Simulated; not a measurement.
# H6TiZr2, a composed functional: a self-consistent calculation at fixed positions

Program: an electronic-structure code (development build), plane waves with its own PAW datasets. The cell is a stack of two films. It was generated, and needn't be a real material.

## Input

Lengths are in Å, energies in eV and positions fractional. Keys for the starting density, mixing and convergence are left out.

```yaml
crystal:
  lattice:
    - [3.289672, 0.068707, 0.036303]
    - [-1.448145, 2.802145, 0.068022]
    - [0.097019, 0.25471, 8.446263]
  atoms:
    - { symbol: H, position: [0.94578, 0.054997, 0.195082] }
    - { symbol: H, position: [0.244274, 0.753278, 0.060479] }
    - { symbol: Ti, position: [0.569511, 0.38266, 0.145924] }
    - { symbol: H, position: [0.287105, 0.399969, 0.524883] }
    - { symbol: H, position: [0.642919, 0.92012, 0.896238] }
    - { symbol: H, position: [0.571969, 0.037599, 0.368155] }
    - { symbol: H, position: [0.980507, 0.705047, 0.708233] }
    - { symbol: Zr, position: [0.951771, 0.756648, 0.434458] }
    - { symbol: Zr, position: [0.27835, 0.277207, 0.797294] }
kpoints:
  mp_grid: { grid: [6, 6, 2], shift: [0.0, 0.0, 0.5] }
magnetization:
  spin_polarized: false
scf:
  occupations: { method: fermi_dirac, width: 0.0136 }
hamiltonian:
  pseudopotentials: { kind: paw }
  xc: { exchange: r2scan, correlation: pbe }
basis:
  ecutwfc: 500
```

## Result

- Free energy: -10992.8393 eV per cell, -1221.4266 eV per atom (its zero depends on the PAW datasets)
- Energy extrapolated to zero smearing: -10992.8386 eV per cell
- Valence electrons: 42
- k-points at the start of the run: 36
- Spin: not polarised

Electrons near each atom are the smooth valence density's integral over a sphere (radii in Å: H 0.66, Ti 1.40, Zr 1.40). The spheres may overlap, only waves up to 11 Å⁻¹ are summed, and the values aren't ionic charges.

| Atom | Electrons |
|---|---|
| H 1 | 0.73 |
| H 2 | 0.67 |
| Ti 3 | 10.93 |
| H 4 | 0.74 |
| H 5 | 0.71 |
| H 6 | 0.78 |
| H 7 | 0.75 |
| Zr 8 | 10.23 |
| Zr 9 | 10.10 |

Long-wave Fourier components of the smooth valence density, as its integral over the cell times exp(-iG·r), in electrons:

| h k l | d, Å | Re | Im |
|---|---|---|---|
| 0 0 1 | 8.434 | 0.15 | -3.14 |
| 0 0 2 | 4.217 | -3.43 | 1.66 |
| 1 0 0 | 2.951 | -1.86 | -1.15 |
| 0 1 0 | 2.828 | -4.63 | -3.67 |
| 1 0 1 | 2.828 | -0.63 | 1.18 |
| 0 0 3 | 2.811 | -12.6 | -11.5 |
| 1 0 -1 | 2.746 | -16.0 | -3.10 |
| 1 -1 0 | 2.732 | 9.07 | -10.2 |
| 0 1 1 | 2.731 | -0.10 | -5.80 |
| 0 1 -1 | 2.635 | -4.98 | -9.69 |
| 1 -1 -1 | 2.609 | 6.84 | -1.30 |
| 1 -1 1 | 2.588 | -4.98 | 2.95 |
| 1 0 2 | 2.473 | 6.68 | 9.32 |
| 0 1 2 | 2.416 | -3.08 | 12.1 |

This state isn't known to be the ground state.
